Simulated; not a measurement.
# Te4O8, PBE: a self-consistent calculation at fixed positions

Program: an electronic-structure code (development build), plane waves with its own PAW datasets. The cell matches entry 1548796 of the Crystallography Open Database, at 1.007 times its volume per atom.

## Input

Lengths are in Å, energies in eV and positions fractional. Keys for the starting density, mixing and convergence are left out.

```yaml
crystal:
  lattice:
    - [4.892233, 0.0, 0.0]
    - [0.0, 8.586691, 0.0]
    - [0.0, 0.0, 4.353385]
  atoms:
    - { symbol: Te, position: [0.96976, 0.10122, 0.13698] }
    - { symbol: Te, position: [0.53024, 0.89878, 0.63698] }
    - { symbol: Te, position: [0.46976, 0.39878, 0.86302] }
    - { symbol: Te, position: [0.03024, 0.60122, 0.36302] }
    - { symbol: O, position: [0.7704, 0.2822, 0.1778] }
    - { symbol: O, position: [0.7296, 0.7178, 0.6778] }
    - { symbol: O, position: [0.2704, 0.2178, 0.8222] }
    - { symbol: O, position: [0.2296, 0.7822, 0.3222] }
    - { symbol: O, position: [0.8602, 0.0379, 0.7347] }
    - { symbol: O, position: [0.6398, 0.9621, 0.2347] }
    - { symbol: O, position: [0.3602, 0.4621, 0.2653] }
    - { symbol: O, position: [0.1398, 0.5379, 0.7653] }
kpoints:
  mp_grid: { grid: [4, 2, 4], shift: [0.0, 0.5, 0.5] }
magnetization:
  spin_polarized: false
scf:
  occupations: { method: fermi_dirac }
  lower_state_search: "off"
hamiltonian:
  pseudopotentials: { kind: paw }
  xc: pbe
basis:
  ecutwfc: 420
```

## Result

- Free energy: -32451.0146 eV per cell, -2704.2512 eV per atom (its zero depends on the PAW datasets)
- Energy extrapolated to zero smearing: -32451.0146 eV per cell
- Valence electrons: 112
- k-points at the start of the run: 6
- Spin: not polarised

Electrons near each atom are the smooth valence density's integral over a sphere (radii in Å: Te 1.40, O 0.95). The spheres may overlap, only waves up to 11 Å⁻¹ are summed, and the values aren't ionic charges.

| Atom | Electrons |
|---|---|
| Te 1 | 14.54 |
| Te 2 | 14.54 |
| Te 3 | 14.54 |
| Te 4 | 14.54 |
| O 5 | 5.74 |
| O 6 | 5.74 |
| O 7 | 5.74 |
| O 8 | 5.74 |
| O 9 | 5.77 |
| O 10 | 5.77 |
| O 11 | 5.77 |
| O 12 | 5.77 |

Long-wave Fourier components of the smooth valence density, as its integral over the cell times exp(-iG·r), in electrons:

| h k l | d, Å | Re | Im |
|---|---|---|---|
| 0 2 0 | 4.293 | 13.1 | 0.00 |
| 1 1 0 | 4.251 | 0.00 | 18.3 |
| 1 -1 0 | 4.251 | 0.00 | 18.3 |
| 0 1 1 | 3.883 | 0.00 | -25.2 |
| 0 1 -1 | 3.883 | 0.00 | -25.2 |
| 1 0 1 | 3.252 | 0.00 | -19.5 |
| 1 0 -1 | 3.252 | 0.00 | 19.5 |
| 1 2 0 | 3.227 | 0.00 | -40.9 |
| 1 -2 0 | 3.227 | 0.00 | 40.9 |
| 0 2 1 | 3.057 | -12.5 | 0.00 |
| 0 2 -1 | 3.057 | 12.5 | 0.00 |
| 1 1 1 | 3.041 | 17.7 | -15.6 |
| 1 1 -1 | 3.041 | 17.7 | 15.6 |
| 1 -1 1 | 3.041 | 17.7 | 15.6 |

This state isn't known to be the ground state.
